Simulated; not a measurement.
# Co4Ag4S4, r2SCAN: a self-consistent calculation at fixed positions

Program: an electronic-structure code (development build), plane waves with its own PAW datasets. The cell is a known structure type with other elements put in, at an estimated volume. It was generated, and needn't be a real material.

## Input

Lengths are in Å, energies in eV and positions fractional. Keys for the starting density, mixing and convergence are left out.

```yaml
crystal:
  lattice:
    - [4.05780729, 0.0, 0.0]
    - [0.0, 6.60960301, 0.0]
    - [0.0, 0.0, 7.95117668]
  atoms:
    - { symbol: Co, position: [0.0, 0.5674, 0.7297] }
    - { symbol: Co, position: [0.0, 0.4326, 0.2297] }
    - { symbol: Co, position: [0.5, 0.0663, 0.7424] }
    - { symbol: Co, position: [0.5, 0.9337, 0.2424] }
    - { symbol: Ag, position: [0.0, 0.944, 0.5] }
    - { symbol: Ag, position: [0.0, 0.056, 0.0] }
    - { symbol: Ag, position: [0.5, 0.4402, 0.9728] }
    - { symbol: Ag, position: [0.5, 0.5598, 0.4728] }
    - { symbol: S, position: [0.0, 0.2161, 0.7215] }
    - { symbol: S, position: [0.0, 0.7839, 0.2215] }
    - { symbol: S, position: [0.5, 0.7133, 0.7594] }
    - { symbol: S, position: [0.5, 0.2867, 0.2594] }
kpoints:
  mp_grid: { grid: [5, 3, 3], shift: [0.5, 0.5, 0.0] }
magnetization:
  spin_polarized: false
scf:
  occupations: { method: fermi_dirac }
  lower_state_search: "off"
hamiltonian:
  pseudopotentials: { kind: paw }
  xc: r2scan
basis:
  ecutwfc: 500
```

## Result

- Free energy: -54562.2019 eV per cell, -4546.8502 eV per atom (its zero depends on the PAW datasets)
- Energy extrapolated to zero smearing: -54561.9375 eV per cell
- Valence electrons: 168
- k-points at the start of the run: 12
- Spin: not polarised

Electrons near each atom are the smooth valence density's integral over a sphere (radii in Å: Co 1.39, Ag 1.40, S 1.32). The spheres may overlap, only waves up to 11 Å⁻¹ are summed, and the values aren't ionic charges.

| Atom | Electrons |
|---|---|
| Co 1 | 16.64 |
| Co 2 | 16.64 |
| Co 3 | 16.63 |
| Co 4 | 16.63 |
| Ag 5 | 18.02 |
| Ag 6 | 18.02 |
| Ag 7 | 18.02 |
| Ag 8 | 18.02 |
| S 9 | 5.50 |
| S 10 | 5.50 |
| S 11 | 5.49 |
| S 12 | 5.49 |

Long-wave Fourier components of the smooth valence density, as its integral over the cell times exp(-iG·r), in electrons:

| h k l | d, Å | Re | Im |
|---|---|---|---|
| 0 1 0 | 6.610 | 0.20 | 0.00 |
| 0 1 1 | 5.083 | 1.83 | -21.8 |
| 0 1 -1 | 5.083 | -1.83 | -21.8 |
| 0 0 2 | 3.976 | -12.0 | -1.58 |
| 1 1 0 | 3.458 | 5.28 | 0.00 |
| 1 -1 0 | 3.458 | 5.28 | 0.00 |
| 0 1 2 | 3.407 | 1.13 | -5.31 |
| 0 1 -2 | 3.407 | 1.13 | 5.31 |
| 0 2 0 | 3.305 | 64.6 | 0.00 |
| 1 1 1 | 3.171 | -11.7 | -0.75 |
| 1 1 -1 | 3.171 | 11.7 | -0.75 |
| 1 -1 1 | 3.171 | 11.7 | 0.75 |
| 1 -1 -1 | 3.171 | -11.7 | 0.75 |
| 0 2 1 | 3.052 | 39.3 | 4.22 |

This state isn't known to be the ground state.
